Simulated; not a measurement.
# P4Si2Mg2, a composed functional: a self-consistent calculation at fixed positions

Program: an electronic-structure code (development build), plane waves with its own PAW datasets. The cell is strained, with displaced atoms. It was generated, and needn't be a real material.

## Input

Lengths are in Å, energies in eV and positions fractional. Keys for the starting density, mixing and convergence are left out.

```yaml
crystal:
  lattice:
    - [-0.008817, 5.459655, 0.032298]
    - [5.461793, -0.008817, 0.067936]
    - [2.666618, 2.696955, -4.867938]
  atoms:
    - { symbol: P, position: [0.660128, 0.131044, 0.230585] }
    - { symbol: P, position: [0.886574, 0.921151, 0.738104] }
    - { symbol: P, position: [0.066247, 0.643264, 0.249015] }
    - { symbol: P, position: [0.425481, 0.385569, 0.738225] }
    - { symbol: Si, position: [0.031924, 0.018039, 0.935735] }
    - { symbol: Si, position: [0.765926, 0.221755, 0.511453] }
    - { symbol: Mg, position: [0.237833, 0.756461, 0.489325] }
    - { symbol: Mg, position: [0.490807, 0.471273, 0.064686] }
kpoints:
  mp_grid: { grid: [4, 4, 4], shift: [0.0, 0.0, 0.0] }
magnetization:
  spin_polarized: false
scf:
  occupations: { method: tetrahedron }
  lower_state_search: "off"
hamiltonian:
  pseudopotentials: { kind: paw }
  xc: { exchange: r2scan, correlation: pbe }
basis:
  ecutwfc: 500
```

## Result

- Free energy: -8169.7243 eV per cell, -1021.2155 eV per atom (its zero depends on the PAW datasets)
- Valence electrons: 48
- k-points at the start of the run: 36
- Spin: not polarised

Electrons near each atom are the smooth valence density's integral over a sphere (radii in Å: P 1.39, Si 1.40, Mg 1.40). The spheres may overlap, only waves up to 11 Å⁻¹ are summed, and the values aren't ionic charges.

| Atom | Electrons |
|---|---|
| P 1 | 4.91 |
| P 2 | 5.37 |
| P 3 | 4.91 |
| P 4 | 4.74 |
| Si 5 | 3.93 |
| Si 6 | 4.01 |
| Mg 7 | 9.35 |
| Mg 8 | 9.43 |

Long-wave Fourier components of the smooth valence density, as its integral over the cell times exp(-iG·r), in electrons:

| h k l | d, Å | Re | Im |
|---|---|---|---|
| 0 0 1 | 4.917 | -0.92 | -2.89 |
| 0 1 0 | 4.825 | -4.55 | 3.86 |
| 1 0 0 | 4.797 | -4.43 | -4.79 |
| 1 0 1 | 4.749 | -6.60 | 7.88 |
| 0 1 1 | 4.725 | -4.94 | -3.59 |
| 1 -1 0 | 3.867 | 0.20 | -2.46 |
| 1 1 1 | 3.854 | 0.07 | 0.02 |
| 1 1 0 | 3.072 | 17.8 | 9.30 |
| 1 -1 1 | 3.053 | 14.2 | 5.25 |
| 1 -1 -1 | 3.026 | 15.9 | -5.69 |
| 1 1 2 | 2.996 | 14.5 | -9.65 |
| 0 1 -1 | 2.841 | -6.37 | -10.8 |
| 1 0 -1 | 2.825 | -6.04 | 3.44 |
| 1 0 2 | 2.796 | -2.86 | -1.60 |

This state isn't known to be the ground state.
